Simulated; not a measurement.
# NaLi5Sn4, a composed functional: a self-consistent calculation at fixed positions

Program: an electronic-structure code (development build), plane waves with its own PAW datasets. The cell matches entry 7221391 of the Crystallography Open Database, at 1.011 times its volume per atom.

## Input

Lengths are in Å, energies in eV and positions fractional. Keys for the starting density, mixing and convergence are left out.

```yaml
crystal:
  lattice:
    - [2.36347525, 1.36455319, 10.61138164]
    - [-2.36347525, 1.36455319, 10.61138164]
    - [0.0, -2.72910638, 10.61138164]
  atoms:
    - { symbol: Na, position: [0.499, 0.499, 0.499] }
    - { symbol: Li, position: [0.591, 0.591, 0.591] }
    - { symbol: Li, position: [0.939, 0.939, 0.939] }
    - { symbol: Sn, position: [0.7673, 0.7673, 0.7673] }
    - { symbol: Sn, position: [0.6785, 0.6785, 0.6785] }
    - { symbol: Li, position: [0.855, 0.855, 0.855] }
    - { symbol: Sn, position: [0.2213, 0.2213, 0.2213] }
    - { symbol: Li, position: [0.06, 0.06, 0.06] }
    - { symbol: Sn, position: [0.3137, 0.3137, 0.3137] }
    - { symbol: Li, position: [0.138, 0.138, 0.138] }
kpoints:
  mp_grid: { grid: [5, 5, 5], shift: [0.5, 0.5, 0.5] }
magnetization:
  spin_polarized: false
scf:
  occupations: { method: fermi_dirac }
  lower_state_search: "off"
hamiltonian:
  pseudopotentials: { kind: paw }
  xc: { exchange: r2scan, correlation: pbe }
basis:
  ecutwfc: 500
```

## Result

- Free energy: -26669.8750 eV per cell, -2666.9875 eV per atom (its zero depends on the PAW datasets)
- Energy extrapolated to zero smearing: -26669.8421 eV per cell
- Valence electrons: 80
- k-points at the start of the run: 19
- Spin: not polarised

Electrons near each atom are the smooth valence density's integral over a sphere (radii in Å: Na 1.40, Li 1.40, Sn 1.40). The spheres may overlap, only waves up to 11 Å⁻¹ are summed, and the values aren't ionic charges.

| Atom | Electrons |
|---|---|
| Na 1 | 8.33 |
| Li 2 | 2.68 |
| Li 3 | 2.57 |
| Sn 4 | 12.26 |
| Sn 5 | 12.30 |
| Li 6 | 2.72 |
| Sn 7 | 12.36 |
| Li 8 | 2.53 |
| Sn 9 | 12.27 |
| Li 10 | 2.75 |

Long-wave Fourier components of the smooth valence density, as the integral over the cell of the density times exp(-iG·r), in electrons:

| h k l | d, Å | Re | Im |
|---|---|---|---|
| 1 1 1 | 10.611 | 3.22 | 2.95 |
| 2 2 2 | 5.306 | 9.30 | 0.88 |
| 1 0 0 | 4.060 | -7.92 | 1.02 |
| 0 0 1 | 4.060 | -7.92 | 1.02 |
| 0 1 0 | 4.060 | -7.92 | 1.02 |
| 1 0 1 | 3.965 | -22.0 | -3.89 |
| 0 1 1 | 3.965 | -22.0 | -3.89 |
| 1 1 0 | 3.965 | -22.0 | -3.89 |
| 1 1 2 | 3.640 | 15.5 | 0.41 |
| 2 1 1 | 3.640 | 15.5 | 0.41 |
| 1 2 1 | 3.640 | 15.5 | 0.41 |
| 3 3 3 | 3.537 | 16.5 | 5.94 |
| 2 1 2 | 3.443 | -10.9 | 0.41 |
| 1 2 2 | 3.443 | -10.9 | 0.41 |

This state isn't known to be the ground state.
